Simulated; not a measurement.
# TaSe2Pb, revPBE: a self-consistent calculation at fixed positions

Program: an electronic-structure code (development build), plane waves with its own PAW datasets. The cell is disordered. It was generated, and needn't be a real material.

## Input

Lengths are in Å, energies in eV and positions fractional. Keys for the starting density, mixing and convergence are left out.

```yaml
crystal:
  lattice:
    - [5.057484, -0.049461, -0.011648]
    - [0.587286, 4.904817, -0.443952]
    - [0.170336, 0.505257, 4.18455]
  atoms:
    - { symbol: Ta, position: [0.837328, 0.889674, 0.54883] }
    - { symbol: Se, position: [0.315525, 0.128296, 0.334683] }
    - { symbol: Se, position: [0.036941, 0.362702, 0.856004] }
    - { symbol: Pb, position: [0.489317, 0.606205, 0.068116] }
kpoints:
  mp_grid: { grid: [4, 4, 4], shift: [0.0, 0.5, 0.5] }
magnetization:
  spin_polarized: false
scf:
  occupations: { method: cold, width: 0.1171 }
  lower_state_search: "off"
hamiltonian:
  pseudopotentials: { kind: paw }
  xc: revpbe
basis:
  ecutwfc: 420
```

## Result

- Free energy: -32802.0377 eV per cell, -8200.5094 eV per atom (its zero depends on the PAW datasets)
- Energy extrapolated to zero smearing: -32802.0375 eV per cell
- Valence electrons: 59
- k-points at the start of the run: 32
- Spin: not polarised

Electrons near each atom are the smooth valence density's integral over a sphere (radii in Å: Ta 1.40, Se 1.40, Pb 1.40). The spheres may overlap, only waves up to 11 Å⁻¹ are summed, and the values aren't ionic charges.

| Atom | Electrons |
|---|---|
| Ta 1 | 10.71 |
| Se 2 | 15.01 |
| Se 3 | 14.94 |
| Pb 4 | 12.01 |

Long-wave Fourier components of the smooth valence density, as the integral over the cell of the density times exp(-iG·r), in electrons:

| h k l | d, Å | Re | Im |
|---|---|---|---|
| 1 0 0 | 5.025 | 2.10 | -8.02 |
| 0 1 0 | 4.928 | -0.43 | -7.28 |
| 0 0 1 | 4.213 | 1.99 | -2.36 |
| 1 1 0 | 3.725 | -15.2 | -8.71 |
| 1 -1 0 | 3.343 | 12.1 | 7.49 |
| 1 0 1 | 3.283 | -10.7 | 14.7 |
| 0 1 1 | 3.252 | -19.0 | -9.30 |
| 1 0 -1 | 3.177 | 7.38 | -19.2 |
| 0 1 -1 | 3.155 | -19.4 | 7.39 |
| 1 1 1 | 2.860 | 4.18 | -12.2 |
| 1 1 -1 | 2.727 | 7.20 | -9.94 |
| 1 -1 1 | 2.621 | -18.8 | 5.04 |
| 1 -1 -1 | 2.617 | 8.22 | 19.5 |
| 2 0 0 | 2.512 | 5.76 | 8.14 |

This state isn't known to be the ground state.
